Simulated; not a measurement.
# Co2TiSn, a composed functional: a self-consistent calculation at fixed positions

Program: an electronic-structure code (development build), plane waves with its own PAW datasets. The cell is strained, with displaced atoms. It was generated, and needn't be a real material.

## Input

Lengths are in Å, energies in eV and positions fractional. Keys for the starting density, mixing and convergence are left out.

```yaml
crystal:
  lattice:
    - [0.038984, 3.034805, 3.013258]
    - [3.014502, -0.005132, 3.057374]
    - [3.005838, 3.070257, 0.003532]
  atoms:
    - { symbol: Co, position: [0.23808, 0.248394, 0.261906], spin: 3.0 }
    - { symbol: Co, position: [0.726226, 0.727783, 0.801019], spin: 3.0 }
    - { symbol: Ti, position: [0.505202, 0.463816, 0.487242], spin: 1.0 }
    - { symbol: Sn, position: [0.009982, 0.027778, 0.969279] }
kpoints:
  mp_grid: { grid: [5, 5, 5], shift: [0, 0, 0] }
magnetization:
  spin_polarized: true
scf:
  occupations: { method: fermi_dirac, width: 0.0339 }
hamiltonian:
  pseudopotentials: { kind: paw }
  xc:
    exchange: pbe
    correlation: pbe
    exx: [{ coeff: 0.204, omega: 0.797 }, { coeff: 0.136 }]
basis:
  ecutwfc: 420
```

## Result

- Free energy: -18776.9055 eV per cell, -4694.2264 eV per atom (its zero depends on the PAW datasets)
- Energy extrapolated to zero smearing: -18776.9055 eV per cell
- Valence electrons: 60
- k-points at the start of the run: 63
- Spin: collinear
- Total spin moment of the cell: about 2.0 μB

Electrons near each atom are the smooth valence density's integral over a sphere (radii in Å: Co 1.39, Ti 1.40, Sn 1.40). The spheres may overlap, only waves up to 11 Å⁻¹ are summed, and the values aren't ionic charges. The spin moments are the program's own, from other spheres that don't overlap.

| Atom | Electrons | Spin moment, μB |
|---|---|---|
| Co 1 | 16.92 | 1.39 |
| Co 2 | 16.96 | 1.38 |
| Ti 3 | 11.10 | -0.35 |
| Sn 4 | 12.71 | 0.00 |

Long-wave Fourier components of the smooth valence density, as the integral over the cell of the density times exp(-iG·r), in electrons:

| h k l | d, Å | Re | Im |
|---|---|---|---|
| 0 1 0 | 3.516 | -0.60 | -3.60 |
| 1 1 1 | 3.509 | 0.83 | -2.65 |
| 0 0 1 | 3.502 | 4.23 | 0.45 |
| 1 0 0 | 3.449 | 0.06 | -0.41 |
| 1 0 1 | 3.055 | -9.77 | 3.63 |
| 1 1 0 | 3.033 | -9.68 | -5.25 |
| 0 1 1 | 2.990 | -9.99 | 5.50 |
| 0 1 -1 | 2.167 | 29.9 | 4.12 |
| 1 1 2 | 2.148 | 30.1 | -1.53 |
| 1 2 1 | 2.147 | 30.3 | 2.56 |
| 2 1 1 | 2.138 | 30.8 | 2.68 |
| 1 -1 0 | 2.126 | 30.7 | 0.06 |
| 1 0 -1 | 2.113 | 29.2 | 4.06 |
| 1 0 2 | 1.847 | -3.35 | 1.97 |

This state isn't known to be the ground state.
